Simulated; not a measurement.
# Ag2Sb2Li2, a composed functional: a self-consistent calculation at fixed positions

Program: an electronic-structure code (development build), plane waves with its own PAW datasets. The cell is a known structure type with other elements put in, at an estimated volume. It was generated, and needn't be a real material.

## Input

Lengths are in Å, energies in eV and positions fractional. Keys for the starting density, mixing and convergence are left out.

```yaml
crystal:
  lattice:
    - [4.672213, 0.0, 0.0]
    - [0.0, 4.672213, 0.0]
    - [0.0, 0.0, 6.734182]
  atoms:
    - { symbol: Ag, position: [0.0, 0.0, 0.0] }
    - { symbol: Ag, position: [0.5, 0.5, 0.0] }
    - { symbol: Sb, position: [0.0, 0.5, 0.7638] }
    - { symbol: Sb, position: [0.5, 0.0, 0.2362] }
    - { symbol: Li, position: [0.0, 0.0, 0.5] }
    - { symbol: Li, position: [0.5, 0.5, 0.5] }
kpoints:
  mp_grid: { grid: [4, 4, 3], shift: [0.5, 0.5, 0.0] }
magnetization:
  spin_polarized: false
scf:
  occupations: { method: fermi_dirac, width: 0.0331 }
  lower_state_search: "off"
hamiltonian:
  pseudopotentials: { kind: paw }
  xc: { exchange: { slater: 0.23, b88: 0.77 }, correlation: pbe }
basis:
  ecutwfc: 420
```

## Result

- Free energy: -28437.6107 eV per cell, -4739.6018 eV per atom (its zero depends on the PAW datasets)
- Energy extrapolated to zero smearing: -28437.6026 eV per cell
- Valence electrons: 74
- k-points at the start of the run: 6
- Spin: not polarised

Electrons near each atom are the smooth valence density's integral over a sphere (radii in Å: Ag 1.40, Sb 1.40, Li 1.40). The spheres may overlap, only waves up to 11 Å⁻¹ are summed, and the values aren't ionic charges.

| Atom | Electrons |
|---|---|
| Ag 1 | 18.01 |
| Ag 2 | 18.01 |
| Sb 3 | 13.12 |
| Sb 4 | 13.12 |
| Li 5 | 2.53 |
| Li 6 | 2.53 |

Long-wave Fourier components of the smooth valence density, as its integral over the cell times exp(-iG·r), in electrons:

| h k l | d, Å | Re | Im |
|---|---|---|---|
| 0 0 1 | 6.734 | 31.9 | 0.00 |
| 0 1 1 | 3.839 | 0.00 | -21.0 |
| 0 1 -1 | 3.839 | 0.00 | 21.0 |
| 1 0 1 | 3.839 | 0.00 | 21.0 |
| 1 0 -1 | 3.839 | 0.00 | -21.0 |
| 0 0 2 | 3.367 | 11.9 | 0.00 |
| 1 1 0 | 3.304 | 11.5 | 0.00 |
| 1 -1 0 | 3.304 | 11.5 | 0.00 |
| 1 1 1 | 2.966 | 19.9 | 0.00 |
| 1 1 -1 | 2.966 | 19.9 | 0.00 |
| 1 -1 1 | 2.966 | 19.9 | 0.00 |
| 1 -1 -1 | 2.966 | 19.9 | 0.00 |
| 0 1 2 | 2.732 | 0.00 | -2.73 |
| 0 1 -2 | 2.732 | 0.00 | 2.73 |

This state isn't known to be the ground state.
